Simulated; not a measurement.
# Ho2Cl2O4H4, PBE: a self-consistent calculation at fixed positions

Program: an electronic-structure code (development build), plane waves with its own PAW datasets. The cell is a slab in vacuum. It was generated, and needn't be a real material.

## Input

Lengths are in Å, energies in eV and positions fractional. Keys for the starting density, mixing and convergence are left out.

```yaml
crystal:
  lattice:
    - [6.248289, 0.0, 0.0]
    - [-2.044276, -7.456584, 0.0]
    - [0.0, 0.0, 13.109998]
  atoms:
    - { symbol: Ho, position: [0.318145, 0.201582, 0.089487] }
    - { symbol: Ho, position: [0.726453, 0.910153, 0.027378] }
    - { symbol: Cl, position: [0.286155, 0.558269, 0.133744] }
    - { symbol: Cl, position: [0.853103, 0.784622, 0.221665] }
    - { symbol: O, position: [0.111254, 0.927732, 0.016372] }
    - { symbol: O, position: [0.931932, 0.18207, 0.094719] }
    - { symbol: H, position: [0.149205, 0.821422, 0.052458] }
    - { symbol: H, position: [0.900468, 0.293121, 0.062107] }
    - { symbol: O, position: [0.629087, 0.357106, 0.200178] }
    - { symbol: O, position: [0.51141, 0.989018, 0.157816] }
    - { symbol: H, position: [0.728254, 0.466241, 0.164513] }
    - { symbol: H, position: [0.412551, 0.883282, 0.191114] }
kpoints:
  mp_grid: { grid: [3, 3, 1], shift: [0.5, 0.0, 0.0] }
magnetization:
  spin_polarized: false
scf:
  occupations: { method: fermi_dirac }
  lower_state_search: "off"
hamiltonian:
  pseudopotentials: { kind: paw }
  xc: pbe
basis:
  ecutwfc: 420
```

## Result

- Free energy: -27131.4302 eV per cell, -2260.9525 eV per atom (its zero depends on the PAW datasets)
- Energy extrapolated to zero smearing: -27130.6391 eV per cell
- Valence electrons: 84
- k-points at the start of the run: 5
- Spin: not polarised

Electrons near each atom are the smooth valence density's integral over a sphere (radii in Å: Ho 1.40, Cl 1.28, O 0.95, H 0.66). The spheres may overlap, only waves up to 11 Å⁻¹ are summed, and the values aren't ionic charges.

| Atom | Electrons |
|---|---|
| Ho 1 | 18.77 |
| Ho 2 | 18.84 |
| Cl 3 | 6.13 |
| Cl 4 | 6.09 |
| O 5 | 5.75 |
| O 6 | 5.73 |
| H 7 | 0.90 |
| H 8 | 0.92 |
| O 9 | 5.59 |
| O 10 | 5.75 |
| H 11 | 0.93 |
| H 12 | 1.00 |

Long-wave Fourier components of the smooth valence density, as its integral over the cell times exp(-iG·r), in electrons:

| h k l | d, Å | Re | Im |
|---|---|---|---|
| 0 0 1 | 13.110 | 61.1 | -43.5 |
| 0 1 0 | 7.457 | 26.9 | -5.96 |
| 0 0 2 | 6.555 | 19.9 | -49.0 |
| 0 1 1 | 6.481 | 19.1 | -11.3 |
| 0 1 -1 | 6.481 | 32.2 | 0.37 |
| 1 0 0 | 6.026 | -7.41 | 3.75 |
| 1 0 1 | 5.475 | -3.36 | 7.73 |
| 1 0 -1 | 5.475 | -4.26 | -7.08 |
| 1 -1 0 | 5.443 | 18.8 | 2.59 |
| 1 -1 1 | 5.027 | 12.0 | 0.62 |
| 1 -1 -1 | 5.027 | 19.9 | 13.1 |
| 0 1 2 | 4.923 | 7.68 | -10.8 |
| 0 1 -2 | 4.923 | 35.8 | 10.9 |
| 1 0 2 | 4.436 | -2.86 | 7.98 |

This state isn't known to be the ground state.
